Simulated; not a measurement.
# Si2Co2Pr, PBEsol: a self-consistent calculation at fixed positions

Program: an electronic-structure code (development build), plane waves with its own PAW datasets. The cell is a known structure type with other elements put in, at an estimated volume. It was generated, and needn't be a real material.

## Input

Lengths are in Å, energies in eV and positions fractional. Keys for the starting density, mixing and convergence are left out.

```yaml
crystal:
  lattice:
    - [0.0, 3.99676674, 0.0]
    - [3.99676674, 0.0, 0.0]
    - [1.99838388, 1.99838388, -5.00929537]
  atoms:
    - { symbol: Si, position: [0.38, 0.38, 0.24] }
    - { symbol: Si, position: [0.62, 0.62, 0.76] }
    - { symbol: Co, position: [0.75, 0.25, 0.5], spin: 3, spin_axis: [0.2749, 0.6705, -0.6891] }
    - { symbol: Co, position: [0.25, 0.75, 0.5], spin: 3, spin_axis: [-0.36573, 0.16057, 0.91677] }
    - { symbol: Pr, position: [0.0, 0.0, 0.0], spin: 2, spin_axis: [0.2749, 0.6705, -0.6891] }
kpoints:
  mp_grid: { grid: [5, 5, 4], shift: [0.5, 0.5, 0.0] }
magnetization:
  noncollinear: true
  spin_orbit: false
scf:
  occupations: { method: fermi_dirac }
hamiltonian:
  pseudopotentials: { kind: paw }
  xc: pbesol
basis:
  ecutwfc: 420
```

## Result

- Free energy: -18274.1172 eV per cell, -3654.8234 eV per atom (its zero depends on the PAW datasets)
- Energy extrapolated to zero smearing: -18273.9598 eV per cell
- Valence electrons: 55
- k-points at the start of the run: 33
- Spin: spinor wavefunctions
- Total spin moment of the cell: about (0.5, 1.2, -1.2) μB

Electrons near each atom are the smooth valence density's integral over a sphere (radii in Å: Si 1.40, Co 1.39, Pr 1.40). The spheres may overlap, only waves up to 11 Å⁻¹ are summed, and the values aren't ionic charges. The spin moments are the program's own, under a smooth weight round each atom that overlaps its neighbours', so an atom can show some of a neighbour's spin and they needn't add up to the total.

| Atom | Electrons | Spin moment (x, y, z), μB |
|---|---|---|
| Si 1 | 3.68 | 0.00, 0.00, 0.00 |
| Si 2 | 3.68 | 0.00, 0.00, 0.00 |
| Co 3 | 16.79 | -0.02, -0.06, 0.06 |
| Co 4 | 16.79 | -0.02, -0.06, 0.06 |
| Pr 5 | 10.46 | 0.48, 1.18, -1.19 |

Long-wave Fourier components of the smooth valence density, as its integral over the cell times exp(-iG·r), in electrons:

| h k l | d, Å | Re | Im |
|---|---|---|---|
| 0 0 1 | 5.009 | -20.7 | 0.00 |
| 0 1 0 | 3.712 | 4.72 | 0.00 |
| 0 1 1 | 3.712 | 4.72 | 0.00 |
| 1 0 0 | 3.712 | 4.72 | 0.00 |
| 1 0 1 | 3.712 | 4.72 | 0.00 |
| 1 -1 0 | 2.826 | -17.6 | 0.00 |
| 1 1 1 | 2.826 | -17.6 | 0.00 |
| 0 1 2 | 2.563 | 5.06 | 0.00 |
| 0 1 -1 | 2.563 | 5.06 | 0.00 |
| 1 0 2 | 2.563 | 5.06 | 0.00 |
| 1 0 -1 | 2.563 | 5.06 | 0.00 |
| 0 0 2 | 2.505 | 25.6 | 0.00 |
| 1 1 0 | 2.461 | 26.4 | 0.00 |
| 1 1 2 | 2.461 | 26.4 | 0.00 |

This state isn't known to be the ground state. An open f shell has many self-consistent states, and a run often ends in a higher one.
